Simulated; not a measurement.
# Gd2Au4, r2SCAN: a self-consistent calculation at fixed positions

Program: an electronic-structure code (development build), plane waves with its own PAW datasets. The cell is a known structure type with other elements put in, then strained and with its atoms displaced. It was generated, and needn't be a real material.

## Input

Lengths are in Å, energies in eV and positions fractional. Keys for the starting density, mixing and convergence are left out.

```yaml
crystal:
  lattice:
    - [0.026789, 3.962748, 4.039268]
    - [3.976265, -0.008935, 4.074992]
    - [3.904167, 3.926373, 0.063163]
  atoms:
    - { symbol: Gd, position: [0.013417, 0.014254, 0.991316] }
    - { symbol: Gd, position: [0.247555, 0.257836, 0.248378] }
    - { symbol: Au, position: [0.616614, 0.620225, 0.631395] }
    - { symbol: Au, position: [0.121939, 0.616705, 0.64737] }
    - { symbol: Au, position: [0.62306, 0.631589, 0.12228] }
    - { symbol: Au, position: [0.613688, 0.141447, 0.6111] }
kpoints:
  mp_grid: { grid: [4, 4, 4], shift: [0.0, 0.5, 0.5] }
magnetization:
  spin_polarized: false
scf:
  occupations: { method: fermi_dirac }
  lower_state_search: standard
hamiltonian:
  pseudopotentials: { kind: paw }
  xc: r2scan
basis:
  ecutwfc: 500
```

## Result

- Free energy: -71334.5834 eV per cell, -11889.0972 eV per atom (its zero depends on the PAW datasets)
- Energy extrapolated to zero smearing: -71334.4730 eV per cell
- Valence electrons: 112
- k-points at the start of the run: 32
- Spin: not polarised

Electrons near each atom are the smooth valence density's integral over a sphere (radii in Å: Gd 1.40, Au 1.40). The spheres may overlap, only waves up to 11 Å⁻¹ are summed, and the values aren't ionic charges.

| Atom | Electrons |
|---|---|
| Gd 1 | 15.85 |
| Gd 2 | 15.86 |
| Au 3 | 17.97 |
| Au 4 | 18.00 |
| Au 5 | 17.99 |
| Au 6 | 17.98 |

Long-wave Fourier components of the smooth valence density, as the integral over the cell of the density times exp(-iG·r), in electrons:

| h k l | d, Å | Re | Im |
|---|---|---|---|
| 0 1 0 | 4.625 | -10.2 | 5.13 |
| 1 1 1 | 4.610 | -8.36 | -8.76 |
| 1 0 0 | 4.570 | -8.91 | 5.39 |
| 0 0 1 | 4.514 | -6.35 | 9.61 |
| 1 1 0 | 4.024 | 0.00 | -1.80 |
| 1 0 1 | 3.949 | 3.74 | -0.64 |
| 0 1 1 | 3.926 | -0.84 | 0.10 |
| 1 2 1 | 2.846 | 19.8 | -3.90 |
| 2 1 1 | 2.829 | 19.7 | -1.19 |
| 0 1 -1 | 2.809 | 19.7 | 3.62 |
| 1 -1 0 | 2.800 | 19.9 | -0.01 |
| 1 0 -1 | 2.776 | 19.6 | -2.19 |
| 1 1 2 | 2.768 | 19.2 | -1.55 |
| 2 2 1 | 2.436 | 22.3 | -23.2 |

This state isn't known to be the ground state. Spin polarisation was switched off, and a magnetic state may lie much lower.
